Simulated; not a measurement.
# SnPb, PBE: a self-consistent calculation at fixed positions

Program: an electronic-structure code (development build), plane waves with its own PAW datasets. The cell is a known structure type with other elements put in, then strained and with its atoms displaced. It was generated, and needn't be a real material.

## Input

Lengths are in Å, energies in eV and positions fractional. Keys for the starting density, mixing and convergence are left out.

```yaml
crystal:
  lattice:
    - [0.071877, 3.190583, 2.997211]
    - [3.115393, 0.042642, 3.026445]
    - [3.136488, 3.240913, 0.021547]
  atoms:
    - { symbol: Sn, position: [0.003892, 0.007925, 0.987309] }
    - { symbol: Pb, position: [0.503156, 0.478277, 0.519347] }
kpoints:
  mp_grid: { grid: [5, 5, 5], shift: [0.5, 0.5, 0.0] }
magnetization:
  spin_polarized: false
scf:
  occupations: { method: cold, width: 0.1798 }
  lower_state_search: "off"
hamiltonian:
  pseudopotentials: { kind: paw }
  xc: pbe
basis:
  ecutwfc: 420
```

## Result

- Free energy: -17930.2108 eV per cell, -8965.1054 eV per atom (its zero depends on the PAW datasets)
- Energy extrapolated to zero smearing: -17930.2096 eV per cell
- Valence electrons: 28
- k-points at the start of the run: 63
- Spin: not polarised

Electrons near each atom are the smooth valence density's integral over a sphere (radii in Å: Sn 1.40, Pb 1.40). The spheres may overlap, only waves up to 11 Å⁻¹ are summed, and the values aren't ionic charges.

| Atom | Electrons |
|---|---|
| Sn 1 | 12.21 |
| Pb 2 | 12.07 |

Long-wave Fourier components of the smooth valence density, as its integral over the cell times exp(-iG·r), in electrons:

| h k l | d, Å | Re | Im |
|---|---|---|---|
| 1 1 1 | 3.622 | 0.52 | 0.10 |
| 0 0 1 | 3.587 | 0.56 | 1.82 |
| 0 1 0 | 3.559 | 0.60 | -1.65 |
| 1 0 0 | 3.513 | 0.54 | -0.05 |
| 1 0 1 | 3.193 | 16.4 | -0.65 |
| 0 1 1 | 3.089 | 16.0 | 0.36 |
| 1 1 0 | 3.001 | 15.5 | 0.26 |
| 1 1 2 | 2.254 | 11.2 | -0.14 |
| 0 1 -1 | 2.190 | 10.6 | 0.50 |
| 1 -1 0 | 2.188 | 10.7 | -0.62 |
| 2 1 1 | 2.184 | 10.8 | -0.23 |
| 1 2 1 | 2.171 | 10.6 | 0.38 |
| 1 0 -1 | 2.135 | 10.3 | -0.11 |
| 2 1 2 | 1.926 | 1.02 | 0.86 |

This state isn't known to be the ground state.
